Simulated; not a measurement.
# Si2La, PBE0: a self-consistent calculation at fixed positions

Program: an electronic-structure code (development build), plane waves with its own PAW datasets. The cell is a known structure type with other elements put in, at an estimated volume. It was generated, and needn't be a real material.

## Input

Lengths are in Å, energies in eV and positions fractional. Keys for the starting density, mixing and convergence are left out.

```yaml
crystal:
  lattice:
    - [3.989141, 0.0, 0.0]
    - [-1.994571, 3.454702, 0.0]
    - [0.0, 0.0, 4.318033]
  atoms:
    - { symbol: Si, position: [0.3333, 0.6667, 0.5] }
    - { symbol: Si, position: [0.6666, 0.3333, 0.5] }
    - { symbol: La, position: [0.0, 0.0, 0.0] }
kpoints:
  mp_grid: { grid: [3, 3, 3], shift: [0, 0, 0] }
magnetization:
  spin_polarized: false
scf:
  occupations: { method: fermi_dirac }
hamiltonian:
  pseudopotentials: { kind: paw }
  xc: pbe0
basis:
  ecutwfc: 420
```

## Result

The hybrid ran on the mesh above. Its free energy and density were then corrected to a 5×5×4 mesh, by adding the change that a PBE run showed between the two meshes.

- Free energy: -7528.2769 eV per cell, -2509.4256 eV per atom (its zero depends on the PAW datasets)
- Valence electrons: 19
- k-points at the start of the run: 8
- Spin: not polarised

Electrons near each atom are the smooth valence density's integral over a sphere (radii in Å: Si 1.40, La 1.40). The spheres may overlap, only waves up to 11 Å⁻¹ are summed, and the values aren't ionic charges.

| Atom | Electrons |
|---|---|
| Si 1 | 3.72 |
| Si 2 | 3.72 |
| La 3 | 8.28 |

Long-wave Fourier components of the smooth valence density, as the integral over the cell of the density times exp(-iG·r), in electrons:

| h k l | d, Å | Re | Im |
|---|---|---|---|
| 0 0 1 | 4.318 | 2.09 | 0.00 |
| 0 1 0 | 3.455 | 3.42 | 0.00 |
| 1 -1 0 | 3.455 | 3.42 | 0.00 |
| 1 0 0 | 3.455 | 3.42 | 0.00 |
| 0 1 1 | 2.698 | 3.94 | 0.00 |
| 0 1 -1 | 2.698 | 3.94 | 0.00 |
| 1 -1 1 | 2.698 | 3.94 | 0.00 |
| 1 -1 -1 | 2.698 | 3.94 | 0.00 |
| 1 0 1 | 2.698 | 3.94 | 0.00 |
| 1 0 -1 | 2.698 | 3.94 | 0.00 |
| 0 0 2 | 2.159 | 2.05 | 0.00 |
| 1 1 0 | 1.995 | 1.39 | 0.00 |
| 1 -2 0 | 1.995 | 1.39 | 0.00 |
| 2 -1 0 | 1.995 | 1.39 | 0.00 |

This state isn't known to be the ground state.
